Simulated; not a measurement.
# Tb2Mn2Si2, PBE: a self-consistent calculation at fixed positions

Program: an electronic-structure code (development build), plane waves with its own PAW datasets. The cell is strained, with displaced atoms. It was generated, and needn't be a real material.

## Input

Lengths are in Å, energies in eV and positions fractional. Keys for the starting density, mixing and convergence are left out.

```yaml
crystal:
  lattice:
    - [4.116897, -0.025076, 0.066329]
    - [-0.025076, 4.026043, -0.011407]
    - [0.118057, -0.020303, 7.051444]
  atoms:
    - { symbol: Tb, position: [0.99361, 0.498644, 0.669798] }
    - { symbol: Tb, position: [0.497269, 0.999116, 0.33458] }
    - { symbol: Mn, position: [0.004997, 0.999994, 0.990614] }
    - { symbol: Mn, position: [0.485386, 0.481099, 0.995001] }
    - { symbol: Si, position: [0.995356, 0.50003, 0.216495] }
    - { symbol: Si, position: [0.498237, 0.996512, 0.791271] }
kpoints:
  mp_grid: { grid: [5, 5, 3], shift: [0.5, 0.0, 0.0] }
magnetization:
  spin_polarized: false
scf:
  occupations: { method: fermi_dirac }
  lower_state_search: "off"
hamiltonian:
  pseudopotentials: { kind: paw }
  xc: pbe
basis:
  ecutwfc: 420
```

## Result

- Free energy: -28948.7911 eV per cell, -4824.7985 eV per atom (its zero depends on the PAW datasets)
- Energy extrapolated to zero smearing: -28947.8984 eV per cell
- Valence electrons: 76
- k-points at the start of the run: 38
- Spin: not polarised

Electrons near each atom are the smooth valence density's integral over a sphere (radii in Å: Tb 1.40, Mn 1.40, Si 1.40). The spheres may overlap, only waves up to 11 Å⁻¹ are summed, and the values aren't ionic charges.

| Atom | Electrons |
|---|---|
| Tb 1 | 16.91 |
| Tb 2 | 16.88 |
| Mn 3 | 14.54 |
| Mn 4 | 14.55 |
| Si 5 | 3.42 |
| Si 6 | 3.54 |

Long-wave Fourier components of the smooth valence density, as its integral over the cell times exp(-iG·r), in electrons:

| h k l | d, Å | Re | Im |
|---|---|---|---|
| 0 0 1 | 7.048 | 12.6 | 1.46 |
| 1 0 0 | 4.115 | 0.04 | -1.13 |
| 0 1 0 | 4.026 | 0.08 | -1.43 |
| 1 0 1 | 3.606 | -0.28 | 18.4 |
| 0 0 2 | 3.524 | 6.33 | 2.59 |
| 1 0 -1 | 3.504 | 0.79 | -21.3 |
| 0 1 -1 | 3.504 | -0.33 | 17.8 |
| 0 1 1 | 3.488 | 0.01 | -20.4 |
| 1 -1 0 | 2.895 | -4.26 | -1.11 |
| 1 1 0 | 2.860 | -4.33 | 0.94 |
| 1 0 2 | 2.721 | 0.08 | -20.0 |
| 1 -1 1 | 2.704 | 29.8 | 0.39 |
| 1 1 1 | 2.668 | 29.3 | 2.81 |
| 0 1 -2 | 2.659 | 0.60 | -20.4 |

This state isn't known to be the ground state.
